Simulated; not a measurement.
# C6N2Br2, r2SCAN: a self-consistent calculation at fixed positions

Program: an electronic-structure code (development build), plane waves with its own PAW datasets. The cell matches entry 7155755 of the Crystallography Open Database, at 0.973 times its volume per atom.

## Input

Lengths are in Å, energies in eV and positions fractional. Keys for the starting density, mixing and convergence are left out.

```yaml
crystal:
  lattice:
    - [5.047843, 0.0, 0.0]
    - [0.0, 6.116262, 0.0]
    - [-0.614163, 0.0, 6.115321]
  atoms:
    - { symbol: C, position: [0.0347, 0.25, 0.7405] }
    - { symbol: C, position: [0.9653, 0.75, 0.2595] }
    - { symbol: C, position: [0.8902, 0.25, 0.8805] }
    - { symbol: C, position: [0.1098, 0.75, 0.1195] }
    - { symbol: C, position: [0.7189, 0.25, 0.039] }
    - { symbol: C, position: [0.2811, 0.75, 0.961] }
    - { symbol: "N", position: [0.5766, 0.25, 0.1721] }
    - { symbol: "N", position: [0.4234, 0.75, 0.8279] }
    - { symbol: Br, position: [0.24708, 0.25, 0.52785] }
    - { symbol: Br, position: [0.75292, 0.75, 0.47215] }
kpoints:
  mp_grid: { grid: [4, 3, 3], shift: [0.0, 0.5, 0.5] }
magnetization:
  spin_polarized: false
scf:
  occupations: { method: fermi_dirac }
  lower_state_search: "off"
hamiltonian:
  pseudopotentials: { kind: paw }
  xc: r2scan
basis:
  ecutwfc: 500
```

## Result

- Free energy: -7857.2943 eV per cell, -785.7294 eV per atom (its zero depends on the PAW datasets)
- Energy extrapolated to zero smearing: -7857.2943 eV per cell
- Valence electrons: 48
- k-points at the start of the run: 14
- Spin: not polarised

Electrons near each atom are the smooth valence density's integral over a sphere (radii in Å: C 1.06, N 1.02, Br 1.40). The spheres may overlap, only waves up to 11 Å⁻¹ are summed, and the values aren't ionic charges.

| Atom | Electrons |
|---|---|
| C 1 | 4.53 |
| C 2 | 4.53 |
| C 3 | 4.82 |
| C 4 | 4.82 |
| C 5 | 5.08 |
| C 6 | 5.08 |
| N 7 | 5.31 |
| N 8 | 5.31 |
| Br 9 | 6.28 |
| Br 10 | 6.28 |

Long-wave Fourier components of the smooth valence density, as the integral over the cell of the density times exp(-iG·r), in electrons:

| h k l | d, Å | Re | Im |
|---|---|---|---|
| 0 0 1 | 6.115 | 4.62 | 0.00 |
| 1 0 0 | 5.023 | 2.52 | 0.00 |
| 0 1 1 | 4.324 | 2.93 | 0.00 |
| 0 1 -1 | 4.324 | -2.93 | 0.00 |
| 1 0 -1 | 4.087 | -6.36 | 0.00 |
| 1 1 0 | 3.881 | 3.51 | 0.00 |
| 1 -1 0 | 3.881 | -3.51 | 0.00 |
| 1 0 1 | 3.704 | 2.92 | 0.00 |
| 1 1 -1 | 3.398 | 1.57 | 0.00 |
| 1 -1 -1 | 3.398 | -1.57 | 0.00 |
| 1 1 1 | 3.168 | 27.1 | 0.00 |
| 1 -1 1 | 3.168 | -27.1 | 0.00 |
| 0 2 0 | 3.058 | -26.3 | 0.00 |
| 0 0 2 | 3.058 | 1.13 | 0.00 |

This state isn't known to be the ground state.
